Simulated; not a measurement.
# O8Be6Sr2, a composed functional: a self-consistent calculation at fixed positions

Program: an electronic-structure code (development build), plane waves with its own PAW datasets. The cell is a slab in vacuum. It was generated, and needn't be a real material.

## Input

Lengths are in Å, energies in eV and positions fractional. Keys for the starting density, mixing and convergence are left out.

```yaml
crystal:
  lattice:
    - [9.966137, 0.0, 0.0]
    - [-1.102886, -4.499224, 0.0]
    - [0.0, 0.0, 14.135757]
  atoms:
    - { symbol: O, position: [0.181753, 0.814023, 0.095866] }
    - { symbol: O, position: [0.637333, 0.569268, 0.152597] }
    - { symbol: Be, position: [0.926044, 0.198944, 0.122507] }
    - { symbol: Be, position: [0.34495, 0.432405, 0.24788] }
    - { symbol: O, position: [0.918269, 0.859107, 0.1136] }
    - { symbol: O, position: [0.400297, 0.602542, 0.165127] }
    - { symbol: O, position: [0.882307, 0.333909, 0.203043] }
    - { symbol: O, position: [0.349146, 0.096205, 0.246331] }
    - { symbol: O, position: [0.983893, 0.405883, 0.034867] }
    - { symbol: O, position: [0.459337, 0.137082, 0.073521] }
    - { symbol: Sr, position: [0.253285, 0.348967, 0.016059] }
    - { symbol: Sr, position: [0.612147, 0.033705, 0.225606] }
    - { symbol: Be, position: [0.522899, 0.514415, 0.092593] }
    - { symbol: Be, position: [0.821612, 0.653883, 0.196619] }
    - { symbol: Be, position: [0.03522, 0.749568, 0.058987] }
    - { symbol: Be, position: [0.33605, 0.922459, 0.140798] }
kpoints:
  mp_grid: { grid: [2, 4, 1], shift: [0.0, 0.0, 0.0] }
magnetization:
  spin_polarized: false
scf:
  occupations: { method: gaussian, width: 0.0201 }
  lower_state_search: "off"
hamiltonian:
  pseudopotentials: { kind: paw }
  xc: { exchange: rpbe, correlation: vwn5 }
basis:
  ecutwfc: 420
```

## Result

- Free energy: -12402.8717 eV per cell, -775.1795 eV per atom (its zero depends on the PAW datasets)
- Energy extrapolated to zero smearing: -12402.8717 eV per cell
- Valence electrons: 80
- k-points at the start of the run: 6
- Spin: not polarised

Electrons near each atom are the smooth valence density's integral over a sphere (radii in Å: O 0.95, Be 1.31, Sr 1.40). The spheres may overlap, only waves up to 11 Å⁻¹ are summed, and the values aren't ionic charges.

| Atom | Electrons |
|---|---|
| O 1 | 5.82 |
| O 2 | 5.84 |
| Be 3 | 5.09 |
| Be 4 | 3.79 |
| O 5 | 5.89 |
| O 6 | 5.91 |
| O 7 | 5.80 |
| O 8 | 5.74 |
| O 9 | 5.77 |
| O 10 | 5.72 |
| Sr 11 | 8.01 |
| Sr 12 | 8.04 |
| Be 13 | 4.21 |
| Be 14 | 2.61 |
| Be 15 | 4.50 |
| Be 16 | 3.86 |

Long-wave Fourier components of the smooth valence density, as its integral over the cell times exp(-iG·r), in electrons:

| h k l | d, Å | Re | Im |
|---|---|---|---|
| 0 0 1 | 14.136 | 46.5 | -51.5 |
| 1 0 0 | 9.680 | -6.14 | -6.88 |
| 1 0 1 | 7.987 | 4.70 | 1.05 |
| 1 0 -1 | 7.987 | 0.97 | -18.0 |
| 0 0 2 | 7.068 | -4.61 | -43.4 |
| 1 0 2 | 5.708 | 13.1 | -10.3 |
| 1 0 -2 | 5.708 | 12.9 | -13.6 |
| 2 0 0 | 4.840 | 4.77 | 11.6 |
| 0 0 3 | 4.712 | -13.3 | -9.12 |
| 2 0 1 | 4.579 | 13.2 | 1.82 |
| 2 0 -1 | 4.579 | -4.45 | 8.11 |
| 1 -1 0 | 4.511 | -4.43 | -3.70 |
| 0 1 0 | 4.499 | -1.30 | -6.41 |
| 1 -1 1 | 4.298 | -3.29 | 3.07 |

This state isn't known to be the ground state.
